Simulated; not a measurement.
# Si8Y4Ir4, a composed functional: a self-consistent calculation at fixed positions

Program: an electronic-structure code (development build), plane waves with its own PAW datasets. The cell is a known structure type with other elements put in, at an estimated volume. It was generated, and needn't be a real material.

## Input

Lengths are in Å, energies in eV and positions fractional. Keys for the starting density, mixing and convergence are left out.

```yaml
crystal:
  lattice:
    - [0.0, 0.0, 8.82175412]
    - [4.19068204, 0.0, 0.0]
    - [2.09534102, 7.88916364, -4.41087706]
  atoms:
    - { symbol: Si, position: [0.588, 0.412, 0.176] }
    - { symbol: Si, position: [0.412, 0.588, 0.824] }
    - { symbol: "Y", position: [0.7171, 0.7829, 0.4342] }
    - { symbol: "Y", position: [0.2829, 0.2171, 0.5658] }
    - { symbol: Si, position: [0.6412, 0.2064, 0.5872] }
    - { symbol: Si, position: [0.054, 0.7936, 0.4128] }
    - { symbol: Si, position: [0.3588, 0.7936, 0.4128] }
    - { symbol: Si, position: [0.946, 0.2064, 0.5872] }
    - { symbol: Ir, position: [0.3905, 0.3566, 0.2868] }
    - { symbol: Ir, position: [0.1037, 0.6434, 0.7132] }
    - { symbol: Ir, position: [0.6095, 0.6434, 0.7132] }
    - { symbol: Ir, position: [0.8963, 0.3566, 0.2868] }
    - { symbol: Si, position: [0.0707, 0.4293, 0.1414] }
    - { symbol: Si, position: [0.9293, 0.5707, 0.8586] }
    - { symbol: "Y", position: [0.268, 0.0, 0.0] }
    - { symbol: "Y", position: [0.732, 0.0, 0.0] }
kpoints:
  mp_grid: { grid: [3, 5, 3], shift: [0.0, 0.0, 0.5] }
magnetization:
  spin_polarized: false
scf:
  occupations: { method: cold, width: 0.1636 }
  lower_state_search: "off"
hamiltonian:
  pseudopotentials: { kind: paw }
  xc: { exchange: { b88: 0.16, pbe: 0.84 }, correlation: lyp }
basis:
  ecutwfc: 420
```

## Result

- Free energy: -68218.0018 eV per cell, -4263.6251 eV per atom (its zero depends on the PAW datasets)
- Energy extrapolated to zero smearing: -68217.9975 eV per cell
- Valence electrons: 144
- k-points at the start of the run: 16
- Spin: not polarised

Electrons near each atom are the smooth valence density's integral over a sphere (radii in Å: Si 1.40, Y 1.40, Ir 1.40). The spheres may overlap, only waves up to 11 Å⁻¹ are summed, and the values aren't ionic charges.

| Atom | Electrons |
|---|---|
| Si 1 | 3.61 |
| Si 2 | 3.61 |
| Y 3 | 9.12 |
| Y 4 | 9.12 |
| Si 5 | 3.67 |
| Si 6 | 3.67 |
| Si 7 | 3.67 |
| Si 8 | 3.67 |
| Ir 9 | 16.27 |
| Ir 10 | 16.27 |
| Ir 11 | 16.27 |
| Ir 12 | 16.27 |
| Si 13 | 3.56 |
| Si 14 | 3.56 |
| Y 15 | 8.81 |
| Y 16 | 8.81 |

Long-wave Fourier components of the smooth valence density, as its integral over the cell times exp(-iG·r), in electrons:

| h k l | d, Å | Re | Im |
|---|---|---|---|
| 0 0 1 | 7.889 | -17.0 | 0.00 |
| 1 0 0 | 7.700 | -3.03 | 0.00 |
| 1 0 -1 | 7.700 | -3.03 | 0.00 |
| 1 0 1 | 4.518 | 3.90 | 0.00 |
| 1 0 -2 | 4.518 | 3.90 | 0.00 |
| 2 0 -1 | 4.411 | -46.1 | 0.00 |
| 0 1 0 | 4.050 | -19.5 | 0.00 |
| 0 1 1 | 4.050 | -19.5 | 0.00 |
| 0 0 2 | 3.945 | -20.8 | 0.00 |
| 2 0 0 | 3.850 | -8.15 | 0.00 |
| 2 0 -2 | 3.850 | -8.15 | 0.00 |
| 1 1 0 | 3.785 | -11.5 | 0.00 |
| 1 -1 -1 | 3.785 | -11.5 | 0.00 |
| 1 1 1 | 3.413 | 6.38 | 0.00 |

This state isn't known to be the ground state.
